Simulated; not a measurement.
# Mg3S3H2Y2C, LDA: a self-consistent calculation at fixed positions

Program: an electronic-structure code (development build), plane waves with its own PAW datasets. The cell is a stack of two films. It was generated, and needn't be a real material.

## Input

Lengths are in Å, energies in eV and positions fractional. Keys for the starting density, mixing and convergence are left out.

```yaml
crystal:
  lattice:
    - [3.705606, 0.002662, -0.00102]
    - [1.855107, 3.223827, -0.001569]
    - [-0.004305, -0.005159, 15.704791]
  atoms:
    - { symbol: Mg, position: [0.066587, 0.731567, 0.148195] }
    - { symbol: Mg, position: [0.411006, 0.067425, 0.339956] }
    - { symbol: Mg, position: [0.731638, 0.407818, 0.537937] }
    - { symbol: S, position: [0.392006, 0.042725, 0.046355] }
    - { symbol: S, position: [0.716165, 0.400251, 0.243576] }
    - { symbol: S, position: [0.070877, 0.719546, 0.441637] }
    - { symbol: H, position: [0.330873, 0.189558, 0.801389] }
    - { symbol: H, position: [0.658776, 0.541099, 0.715473] }
    - { symbol: "Y", position: [0.348265, 0.172862, 0.65191] }
    - { symbol: "Y", position: [0.646702, 0.543312, 0.865167] }
    - { symbol: C, position: [0.985628, 0.863391, 0.952209] }
kpoints:
  mp_grid: { grid: [6, 6, 2], shift: [0.5, 0.5, 0.0] }
magnetization:
  spin_polarized: false
scf:
  occupations: { method: gaussian, width: 0.2489 }
  lower_state_search: "off"
hamiltonian:
  pseudopotentials: { kind: paw }
  xc: lda
basis:
  ecutwfc: 420
```

## Result

- Free energy: -16082.1813 eV per cell, -1462.0165 eV per atom (its zero depends on the PAW datasets)
- Energy extrapolated to zero smearing: -16082.0808 eV per cell
- Valence electrons: 76
- k-points at the start of the run: 36
- Spin: not polarised

Electrons near each atom are the smooth valence density's integral over a sphere (radii in Å: Mg 1.40, S 1.32, H 0.66, Y 1.40, C 1.06). The spheres may overlap, only waves up to 11 Å⁻¹ are summed, and the values aren't ionic charges.

| Atom | Electrons |
|---|---|
| Mg 1 | 8.96 |
| Mg 2 | 8.95 |
| Mg 3 | 9.25 |
| S 4 | 5.13 |
| S 5 | 5.41 |
| S 6 | 5.37 |
| H 7 | 0.63 |
| H 8 | 0.62 |
| Y 9 | 8.98 |
| Y 10 | 8.87 |
| C 11 | 3.31 |

Long-wave Fourier components of the smooth valence density, as its integral over the cell times exp(-iG·r), in electrons:

| h k l | d, Å | Re | Im |
|---|---|---|---|
| 0 0 1 | 15.705 | -3.80 | -3.71 |
| 0 0 2 | 7.852 | 1.81 | -1.85 |
| 0 0 3 | 5.235 | -2.64 | 6.98 |
| 0 0 4 | 3.926 | -11.7 | -2.06 |
| 0 1 0 | 3.223 | -2.37 | -1.45 |
| 1 1 0 | 3.215 | -2.50 | -3.03 |
| 1 0 0 | 3.211 | -5.47 | 0.45 |
| 0 1 -1 | 3.157 | -4.60 | 17.9 |
| 0 1 1 | 3.156 | 7.63 | 5.11 |
| 1 1 -1 | 3.150 | -4.97 | 3.74 |
| 1 1 1 | 3.149 | 11.0 | 5.34 |
| 1 0 -1 | 3.146 | 10.5 | 3.23 |
| 1 0 1 | 3.145 | 0.20 | -6.88 |
| 0 0 5 | 3.141 | -6.27 | 4.60 |

This state isn't known to be the ground state.
